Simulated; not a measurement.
# Si2HoCr2, revPBE with spin-orbit coupling: a self-consistent calculation at fixed positions

Program: an electronic-structure code (development build), plane waves with its own PAW datasets. The cell is strained, with displaced atoms. It was generated, and needn't be a real material.

## Input

Lengths are in Å, energies in eV and positions fractional. Keys for the starting density, mixing and convergence are left out.

```yaml
crystal:
  lattice:
    - [0.00035, 3.921272, -0.001334]
    - [3.920059, 0.00035, -0.000384]
    - [1.960728, 1.962629, -5.339805]
  atoms:
    - { symbol: Si, position: [0.375207, 0.405858, 0.231222] }
    - { symbol: Si, position: [0.674234, 0.641317, 0.741042] }
    - { symbol: Ho, position: [0.014611, 0.02179, 0.015679] }
    - { symbol: Cr, position: [0.736906, 0.254677, 0.466387] }
    - { symbol: Cr, position: [0.23818, 0.733528, 0.530722] }
kpoints:
  mp_grid: { grid: [5, 5, 4], shift: [0.5, 0.5, 0.5] }
magnetization:
  noncollinear: true
  spin_orbit: true
scf:
  occupations: { method: methfessel_paxton, width: 0.0342 }
hamiltonian:
  pseudopotentials: { kind: paw_fr }
  xc: revpbe
basis:
  ecutwfc: 420
```

## Result

- Free energy: -19377.5799 eV per cell, -3875.5160 eV per atom (its zero depends on the PAW datasets)
- Energy extrapolated to zero smearing: -19377.5787 eV per cell
- Valence electrons: 57
- k-points at the start of the run: 50
- Spin: spinor wavefunctions, with every site's spin moment under 0.01 μB

Electrons near each atom are the smooth valence density's integral over a sphere (radii in Å: Si 1.40, Ho 1.40, Cr 1.40). The spheres may overlap, only waves up to 11 Å⁻¹ are summed, and the values aren't ionic charges.

| Atom | Electrons |
|---|---|
| Si 1 | 3.75 |
| Si 2 | 3.88 |
| Ho 3 | 18.95 |
| Cr 4 | 13.66 |
| Cr 5 | 13.71 |

Long-wave Fourier components of the smooth valence density, as its integral over the cell times exp(-iG·r), in electrons:

| h k l | d, Å | Re | Im |
|---|---|---|---|
| 0 0 1 | 5.339 | -6.00 | -1.96 |
| 1 0 1 | 3.682 | 16.6 | -2.32 |
| 0 1 1 | 3.680 | 9.56 | -3.58 |
| 1 0 0 | 3.680 | 13.2 | -1.09 |
| 0 1 0 | 3.680 | 11.2 | -1.76 |
| 1 1 1 | 2.773 | -3.68 | -6.73 |
| 1 -1 0 | 2.772 | -3.24 | -0.19 |
| 0 0 2 | 2.670 | 26.4 | -2.45 |
| 1 0 2 | 2.636 | 5.83 | -4.19 |
| 0 1 2 | 2.635 | 18.3 | -3.69 |
| 0 1 -1 | 2.635 | 17.8 | -0.60 |
| 1 0 -1 | 2.635 | 10.1 | -0.49 |
| 1 1 2 | 2.461 | 25.7 | -2.74 |
| 1 -1 1 | 2.461 | 27.2 | 0.19 |

This state isn't known to be the ground state. An open f shell has many self-consistent states, and a run often ends in a higher one.
